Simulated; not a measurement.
# Al4Gd4O8, PBE: a self-consistent calculation at fixed positions

Program: an electronic-structure code (development build), plane waves with its own PAW datasets. The cell is a known structure type with other elements put in, then strained and with its atoms displaced. It was generated, and needn't be a real material.

## Input

Lengths are in Å, energies in eV and positions fractional. Keys for the starting density, mixing and convergence are left out.

```yaml
crystal:
  lattice:
    - [5.690276, 0.036818, -0.012532]
    - [0.036818, 5.696916, -0.023684]
    - [-0.015259, -0.028838, 7.021376]
  atoms:
    - { symbol: Al, position: [0.165539, 0.168821, 0.017211] }
    - { symbol: Al, position: [0.333262, 0.678149, 0.222032] }
    - { symbol: Al, position: [0.822917, 0.822144, 0.498847] }
    - { symbol: Al, position: [0.679963, 0.330979, 0.756754] }
    - { symbol: Gd, position: [0.80375, 0.82002, 0.008066] }
    - { symbol: Gd, position: [0.69176, 0.290881, 0.256331] }
    - { symbol: Gd, position: [0.204935, 0.1919, 0.49553] }
    - { symbol: Gd, position: [0.308281, 0.697632, 0.740405] }
    - { symbol: O, position: [0.197616, 0.792278, 0.013752] }
    - { symbol: O, position: [0.679279, 0.70799, 0.268128] }
    - { symbol: O, position: [0.817655, 0.180606, 0.503699] }
    - { symbol: O, position: [0.322655, 0.318175, 0.776663] }
    - { symbol: O, position: [0.747854, 0.685494, 0.715983] }
    - { symbol: O, position: [0.186127, 0.80009, 0.48264] }
    - { symbol: O, position: [0.294665, 0.326362, 0.249755] }
    - { symbol: O, position: [0.826309, 0.196017, 0.9741] }
kpoints:
  mp_grid: { grid: [3, 3, 3], shift: [0.5, 0.0, 0.5] }
magnetization:
  spin_polarized: false
scf:
  occupations: { method: fermi_dirac }
  lower_state_search: "off"
hamiltonian:
  pseudopotentials: { kind: paw }
  xc: pbe
basis:
  ecutwfc: 420
```

## Result

- Free energy: -44002.6211 eV per cell, -2750.1638 eV per atom (its zero depends on the PAW datasets)
- Energy extrapolated to zero smearing: -44001.1742 eV per cell
- Valence electrons: 132
- k-points at the start of the run: 14
- Spin: not polarised

Electrons near each atom are the smooth valence density's integral over a sphere (radii in Å: Al 1.40, Gd 1.40, O 0.95). The spheres may overlap, only waves up to 11 Å⁻¹ are summed, and the values aren't ionic charges.

| Atom | Electrons |
|---|---|
| Al 1 | 2.39 |
| Al 2 | 2.80 |
| Al 3 | 2.94 |
| Al 4 | 2.44 |
| Gd 5 | 16.38 |
| Gd 6 | 16.41 |
| Gd 7 | 16.46 |
| Gd 8 | 16.41 |
| O 9 | 5.82 |
| O 10 | 5.78 |
| O 11 | 5.79 |
| O 12 | 5.71 |
| O 13 | 5.76 |
| O 14 | 5.76 |
| O 15 | 5.81 |
| O 16 | 5.80 |

Long-wave Fourier components of the smooth valence density, as its integral over the cell times exp(-iG·r), in electrons:

| h k l | d, Å | Re | Im |
|---|---|---|---|
| 0 0 1 | 7.021 | -2.09 | -1.74 |
| 0 1 0 | 5.696 | 2.07 | 0.16 |
| 1 0 0 | 5.690 | 0.72 | -0.29 |
| 0 1 -1 | 4.441 | 22.3 | 22.3 |
| 1 0 -1 | 4.430 | -20.0 | 20.1 |
| 1 0 1 | 4.411 | 21.6 | 22.1 |
| 0 1 1 | 4.406 | -20.7 | 18.4 |
| 1 1 0 | 4.052 | 12.3 | 4.15 |
| 1 -1 0 | 4.000 | 11.4 | 2.21 |
| 1 1 -1 | 3.523 | 0.43 | 14.4 |
| 0 0 2 | 3.511 | 0.49 | 0.74 |
| 1 1 1 | 3.496 | 1.35 | 15.4 |
| 1 -1 1 | 3.480 | -11.1 | 1.97 |
| 1 -1 -1 | 3.471 | 10.4 | 3.35 |

This state isn't known to be the ground state.
